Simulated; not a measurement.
# Ti2Cl2O2, PBE: a self-consistent calculation at fixed positions

Program: an electronic-structure code (development build), plane waves with its own PAW datasets. The cell matches entry 1538554 of the Crystallography Open Database, at 0.969 times its volume per atom.

## Input

Lengths are in Å, energies in eV and positions fractional. Keys for the starting density, mixing and convergence are left out.

```yaml
crystal:
  lattice:
    - [3.75050778, 0.0, 0.0]
    - [0.0, 3.34478003, 0.0]
    - [0.0, 0.0, 7.94632652]
  atoms:
    - { symbol: Ti, position: [0.0, 0.5, 0.122] }
    - { symbol: Ti, position: [0.5, 0.0, 0.878] }
    - { symbol: Cl, position: [0.0, 0.0, 0.32] }
    - { symbol: Cl, position: [0.5, 0.5, 0.68] }
    - { symbol: O, position: [0.0, 0.0, 0.935] }
    - { symbol: O, position: [0.5, 0.5, 0.065] }
kpoints:
  mp_grid: { grid: [5, 5, 3], shift: [0.0, 0.5, 0.5] }
magnetization:
  spin_polarized: false
scf:
  occupations: { method: fermi_dirac, width: 0.01 }
  lower_state_search: "off"
hamiltonian:
  pseudopotentials: { kind: paw }
  xc: pbe
basis:
  ecutwfc: 420
```

## Result

- Free energy: -8301.5548 eV per cell, -1383.5925 eV per atom (its zero depends on the PAW datasets)
- Energy extrapolated to zero smearing: -8301.5542 eV per cell
- Valence electrons: 50
- k-points at the start of the run: 18
- Spin: not polarised

Electrons near each atom are the smooth valence density's integral over a sphere (radii in Å: Ti 1.40, Cl 1.28, O 0.95). The spheres may overlap, only waves up to 11 Å⁻¹ are summed, and the values aren't ionic charges.

| Atom | Electrons |
|---|---|
| Ti 1 | 11.54 |
| Ti 2 | 11.54 |
| Cl 3 | 6.34 |
| Cl 4 | 6.34 |
| O 5 | 5.77 |
| O 6 | 5.77 |

Long-wave Fourier components of the smooth valence density, as its integral over the cell times exp(-iG·r), in electrons:

| h k l | d, Å | Re | Im |
|---|---|---|---|
| 0 0 1 | 7.946 | 20.9 | 0.00 |
| 0 0 2 | 3.973 | 1.58 | 0.00 |
| 1 0 1 | 3.392 | 0.00 | -14.6 |
| 1 0 -1 | 3.392 | 0.00 | 14.6 |
| 0 1 1 | 3.083 | 0.00 | 7.23 |
| 0 1 -1 | 3.083 | 0.00 | -7.23 |
| 1 0 2 | 2.727 | 0.00 | -2.72 |
| 1 0 -2 | 2.727 | 0.00 | 2.72 |
| 0 0 3 | 2.649 | -0.39 | 0.00 |
| 0 1 2 | 2.559 | 0.00 | 22.6 |
| 0 1 -2 | 2.559 | 0.00 | -22.6 |
| 1 1 0 | 2.496 | 0.49 | 0.00 |
| 1 -1 0 | 2.496 | 0.49 | 0.00 |
| 1 1 1 | 2.381 | -3.61 | 0.00 |

This state isn't known to be the ground state.
